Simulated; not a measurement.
# Na4Br2Cl2, HSE06: a self-consistent calculation at fixed positions

Program: an electronic-structure code (development build), plane waves with its own PAW datasets. The cell is a known structure type with other elements put in, at an estimated volume. It was generated, and needn't be a real material.

## Input

Lengths are in Å, energies in eV and positions fractional. Keys for the starting density, mixing and convergence are left out.

```yaml
crystal:
  lattice:
    - [4.297518, 0.0, 0.0]
    - [0.0, 7.324993, 0.0]
    - [0.0, -2.51095, 7.001606]
  atoms:
    - { symbol: Na, position: [0.02037, 0.76842, 0.25537] }
    - { symbol: Na, position: [0.52121, 0.76797, 0.75364] }
    - { symbol: Na, position: [0.02121, 0.23203, 0.74636] }
    - { symbol: Na, position: [0.52037, 0.23158, 0.24463] }
    - { symbol: Br, position: [0.52013, 0.50073, 0.00034] }
    - { symbol: Br, position: [0.02013, 0.49927, 0.49966] }
    - { symbol: Cl, position: [0.02162, 0.99945, 0.99954] }
    - { symbol: Cl, position: [0.52162, 0.00055, 0.50046] }
kpoints:
  mp_grid: { grid: [3, 2, 2], shift: [0, 0, 0] }
magnetization:
  spin_polarized: false
scf:
  occupations: { method: fermi_dirac, width: 0.0836 }
hamiltonian:
  pseudopotentials: { kind: paw }
  xc: hse06
basis:
  ecutwfc: 420
```

## Result

The hybrid ran on the mesh above. Its free energy and density were then corrected to a 4×3×3 mesh, by adding the change that a PBE run showed between the two meshes.

- Free energy: -13690.6678 eV per cell, -1711.3335 eV per atom (its zero depends on the PAW datasets)
- Valence electrons: 64
- k-points at the start of the run: 8
- Spin: not polarised

Electrons near each atom are the smooth valence density's integral over a sphere (radii in Å: Na 1.40, Br 1.40, Cl 1.28). The spheres may overlap, only waves up to 11 Å⁻¹ are summed, and the values aren't ionic charges.

| Atom | Electrons |
|---|---|
| Na 1 | 8.16 |
| Na 2 | 8.16 |
| Na 3 | 8.16 |
| Na 4 | 8.16 |
| Br 5 | 6.11 |
| Br 6 | 6.11 |
| Cl 7 | 6.23 |
| Cl 8 | 6.23 |

Long-wave Fourier components of the smooth valence density, as its integral over the cell times exp(-iG·r), in electrons:

| h k l | d, Å | Re | Im |
|---|---|---|---|
| 0 1 0 | 6.895 | 4.10 | 0.00 |
| 0 1 -1 | 6.036 | 0.00 | -0.09 |
| 0 1 1 | 4.248 | 0.00 | -0.07 |
| 1 0 1 | 3.663 | 0.34 | -0.13 |
| 1 0 -1 | 3.663 | 0.34 | -0.13 |
| 0 1 -2 | 3.660 | -0.48 | 0.00 |
| 1 1 0 | 3.647 | -0.08 | 0.00 |
| 1 -1 0 | 3.647 | 0.08 | 0.00 |
| 0 2 -1 | 3.614 | 0.00 | -0.03 |
| 1 1 -1 | 3.501 | -11.8 | 1.53 |
| 1 -1 1 | 3.501 | -11.8 | 1.53 |
| 0 0 2 | 3.501 | -11.9 | 0.00 |
| 0 2 0 | 3.447 | -11.4 | 0.00 |
| 1 1 1 | 3.021 | 39.1 | -5.15 |

This state isn't known to be the ground state.
